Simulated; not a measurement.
# YbSi2Ge2, PBE: a self-consistent calculation at fixed positions

Program: an electronic-structure code (development build), plane waves with its own PAW datasets. The cell is a known structure type with other elements put in, at an estimated volume. It was generated, and needn't be a real material.

## Input

Lengths are in Å, energies in eV and positions fractional. Keys for the starting density, mixing and convergence are left out.

```yaml
crystal:
  lattice:
    - [2.05726, 3.563277, 0.0]
    - [-2.05726, 3.563277, 0.0]
    - [0.0, 0.0, 7.143579]
  atoms:
    - { symbol: Yb, position: [0.0, 0.0, 0.0] }
    - { symbol: Si, position: [0.33333, 0.33334, 0.2617] }
    - { symbol: Si, position: [0.66667, 0.66666, 0.7383] }
    - { symbol: Ge, position: [0.33333, 0.33334, 0.6298] }
    - { symbol: Ge, position: [0.66667, 0.66666, 0.3702] }
kpoints:
  mp_grid: { grid: [5, 5, 3], shift: [0.0, 0.0, 0.5] }
magnetization:
  spin_polarized: false
scf:
  occupations: { method: fermi_dirac }
  lower_state_search: "off"
hamiltonian:
  pseudopotentials: { kind: paw }
  xc: pbe
basis:
  ecutwfc: 420
```

## Result

- Free energy: -23656.9508 eV per cell, -4731.3902 eV per atom (its zero depends on the PAW datasets)
- Energy extrapolated to zero smearing: -23656.8899 eV per cell
- Valence electrons: 60
- k-points at the start of the run: 12
- Spin: not polarised

Electrons near each atom are the smooth valence density's integral over a sphere (radii in Å: Yb 1.40, Si 1.40, Ge 1.40). The spheres may overlap, only waves up to 11 Å⁻¹ are summed, and the values aren't ionic charges.

| Atom | Electrons |
|---|---|
| Yb 1 | 22.02 |
| Si 2 | 3.42 |
| Si 3 | 3.42 |
| Ge 4 | 12.98 |
| Ge 5 | 12.98 |

Long-wave Fourier components of the smooth valence density, as its integral over the cell times exp(-iG·r), in electrons:

| h k l | d, Å | Re | Im |
|---|---|---|---|
| 0 0 1 | 7.144 | 3.91 | 0.00 |
| 0 0 2 | 3.572 | 13.5 | 0.00 |
| 0 1 0 | 3.563 | 5.77 | 0.00 |
| 1 0 0 | 3.563 | 5.77 | 0.00 |
| 1 1 0 | 3.563 | 5.77 | 0.00 |
| 0 1 1 | 3.189 | 34.3 | 0.00 |
| 0 1 -1 | 3.189 | 13.5 | 0.00 |
| 1 0 1 | 3.189 | 34.3 | 0.00 |
| 1 0 -1 | 3.189 | 13.5 | 0.00 |
| 1 1 1 | 3.189 | 13.5 | 0.00 |
| 1 1 -1 | 3.189 | 34.3 | 0.00 |
| 0 1 2 | 2.523 | 0.83 | 0.00 |
| 0 1 -2 | 2.523 | 30.6 | 0.00 |
| 1 0 2 | 2.523 | 0.83 | 0.00 |

This state isn't known to be the ground state.
